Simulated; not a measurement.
# Tl4Pb2Hf2S8, a composed functional: a self-consistent calculation at fixed positions

Program: an electronic-structure code (development build), plane waves with its own PAW datasets. The cell matches entry 4337051 of the Crystallography Open Database, at 0.998 times its volume per atom.

## Input

Lengths are in Å, energies in eV and positions fractional. Keys for the starting density, mixing and convergence are left out.

```yaml
crystal:
  lattice:
    - [7.72895116, 4.10966662, 0.0]
    - [7.72895116, -4.10966662, 0.0]
    - [2.21232015, 0.0, -6.32979091]
  atoms:
    - { symbol: Tl, position: [0.62371, 0.87475, 0.76947] }
    - { symbol: Tl, position: [0.12525, 0.37629, 0.73053] }
    - { symbol: Tl, position: [0.37629, 0.12525, 0.23053] }
    - { symbol: Tl, position: [0.87475, 0.62371, 0.26947] }
    - { symbol: Pb, position: [0.62321, 0.37679, 0.75] }
    - { symbol: Pb, position: [0.37679, 0.62321, 0.25] }
    - { symbol: Hf, position: [0.12089, 0.87911, 0.75] }
    - { symbol: Hf, position: [0.87911, 0.12089, 0.25] }
    - { symbol: S, position: [0.1977, 0.9939, 0.9972] }
    - { symbol: S, position: [0.0061, 0.8023, 0.5028] }
    - { symbol: S, position: [0.8023, 0.0061, 0.0028] }
    - { symbol: S, position: [0.9939, 0.1977, 0.4972] }
    - { symbol: S, position: [0.4434, 0.7704, 0.5362] }
    - { symbol: S, position: [0.2296, 0.5566, 0.9638] }
    - { symbol: S, position: [0.5566, 0.2296, 0.4638] }
    - { symbol: S, position: [0.7704, 0.4434, 0.0362] }
kpoints:
  mp_grid: { grid: [3, 3, 3], shift: [0.5, 0.5, 0.5] }
magnetization:
  spin_polarized: false
scf:
  occupations: { method: fermi_dirac, width: 0.1169 }
  lower_state_search: "off"
hamiltonian:
  pseudopotentials: { kind: paw }
  xc: { exchange: { pbe: 0.75, rpbe: 0.25 }, correlation: pbesol }
basis:
  ecutwfc: 420
```

## Result

- Free energy: -108446.6219 eV per cell, -6777.9139 eV per atom (its zero depends on the PAW datasets)
- Energy extrapolated to zero smearing: -108446.6212 eV per cell
- Valence electrons: 180
- k-points at the start of the run: 10
- Spin: not polarised

Electrons near each atom are the smooth valence density's integral over a sphere (radii in Å: Tl 1.40, Pb 1.40, Hf 1.40, S 1.32). The spheres may overlap, only waves up to 11 Å⁻¹ are summed, and the values aren't ionic charges.

| Atom | Electrons |
|---|---|
| Tl 1 | 11.17 |
| Tl 2 | 11.17 |
| Tl 3 | 11.17 |
| Tl 4 | 11.17 |
| Pb 5 | 11.87 |
| Pb 6 | 11.87 |
| Hf 7 | 23.93 |
| Hf 8 | 23.93 |
| S 9 | 5.40 |
| S 10 | 5.40 |
| S 11 | 5.40 |
| S 12 | 5.40 |
| S 13 | 5.33 |
| S 14 | 5.33 |
| S 15 | 5.33 |
| S 16 | 5.33 |

Long-wave Fourier components of the smooth valence density, as its integral over the cell times exp(-iG·r), in electrons:

| h k l | d, Å | Re | Im |
|---|---|---|---|
| 1 1 0 | 7.296 | 38.9 | 0.00 |
| 0 1 0 | 7.161 | 22.3 | 0.00 |
| 1 0 0 | 7.161 | 22.3 | 0.00 |
| 1 0 1 | 5.177 | 18.2 | 0.00 |
| 0 1 1 | 5.177 | -18.2 | 0.00 |
| 0 1 -1 | 4.402 | 17.9 | 0.00 |
| 1 0 -1 | 4.402 | -17.9 | 0.00 |
| 1 2 0 | 4.186 | 16.8 | 0.00 |
| 2 1 0 | 4.186 | 16.8 | 0.00 |
| 1 -1 0 | 4.110 | -0.59 | 0.00 |
| 1 2 1 | 4.062 | -18.8 | 0.00 |
| 2 1 1 | 4.062 | 18.8 | 0.00 |
| 2 2 0 | 3.648 | 66.3 | 0.00 |
| 0 2 0 | 3.581 | 2.52 | 0.00 |

This state isn't known to be the ground state.
